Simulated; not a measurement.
# Sb4Tb2, PBE +U: a self-consistent calculation at fixed positions

Program: an electronic-structure code (development build), plane waves with its own PAW datasets. The cell is a known structure type with other elements put in, at an estimated volume. It was generated, and needn't be a real material.

## Input

Lengths are in Å, energies in eV and positions fractional. Keys for the starting density, mixing and convergence are left out.

```yaml
crystal:
  lattice:
    - [3.38902611, 0.0, 0.0]
    - [0.0, 5.86971519, 0.0]
    - [0.0, 0.0, -7.94793803]
  atoms:
    - { symbol: Sb, position: [0.25, 0.25, 0.66], spin: 0.0 }
    - { symbol: Sb, position: [0.75, 0.75, 0.66], spin: 0.0 }
    - { symbol: Sb, position: [0.25, 0.75, 0.34], spin: 0.0 }
    - { symbol: Sb, position: [0.75, 0.25, 0.34], spin: 0.0 }
    - { symbol: Tb, position: [0.0, 0.0, 0.0], spin: 6.0 }
    - { symbol: Tb, position: [0.5, 0.5, 0.0], spin: -6.0 }
kpoints:
  mp_grid: { grid: [5, 3, 3], shift: [0.0, 0.0, 0.5] }
magnetization:
  spin_polarized: true
scf:
  occupations: { method: fermi_dirac }
hamiltonian:
  pseudopotentials: { kind: paw }
  xc: pbe
  hubbard:
    projectors: all-electron-ortho-atomic
    sites: [{ species: Tb, l: f, u: 7.35, j: 0.4 }]
basis:
  ecutwfc: 420
```

## Result

- Free energy: -45825.2764 eV per cell, -7637.5461 eV per atom (its zero depends on the PAW datasets)
- Energy extrapolated to zero smearing: -45825.2019 eV per cell
- Valence electrons: 98
- k-points at the start of the run: 12
- Spin: collinear
- Total spin moment of the cell: about 0.0 μB

Electrons near each atom are the smooth valence density's integral over a sphere (radii in Å: Sb 1.40, Tb 1.40). The spheres may overlap, only waves up to 11 Å⁻¹ are summed, and the values aren't ionic charges. The spin moments are the program's own, from other spheres that don't overlap.

| Atom | Electrons | Spin moment, μB |
|---|---|---|
| Sb 1 | 13.04 | 0.00 |
| Sb 2 | 13.04 | 0.00 |
| Sb 3 | 13.04 | 0.00 |
| Sb 4 | 13.04 | 0.00 |
| Tb 5 | 16.79 | 6.18 |
| Tb 6 | 16.79 | -6.18 |

Long-wave Fourier components of the smooth valence density, as its integral over the cell times exp(-iG·r), in electrons:

| h k l | d, Å | Re | Im |
|---|---|---|---|
| 0 0 1 | 7.948 | 5.40 | 0.00 |
| 0 0 2 | 3.974 | 9.18 | 0.00 |
| 1 1 0 | 2.935 | 22.5 | 0.00 |
| 1 -1 0 | 2.935 | 22.5 | 0.00 |
| 0 2 0 | 2.935 | -12.3 | 0.00 |
| 1 1 1 | 2.753 | 21.3 | -27.8 |
| 1 1 -1 | 2.753 | 21.3 | 27.8 |
| 1 -1 1 | 2.753 | 21.3 | 27.8 |
| 1 -1 -1 | 2.753 | 21.3 | -27.8 |
| 0 2 1 | 2.753 | 38.8 | 0.00 |
| 0 2 -1 | 2.753 | 38.8 | 0.00 |
| 0 0 3 | 2.649 | 52.0 | 0.00 |
| 1 1 2 | 2.361 | 18.4 | 25.4 |
| 1 1 -2 | 2.361 | 18.4 | -25.4 |

This state isn't known to be the ground state. An open f shell has many self-consistent states, and a run often ends in a higher one.
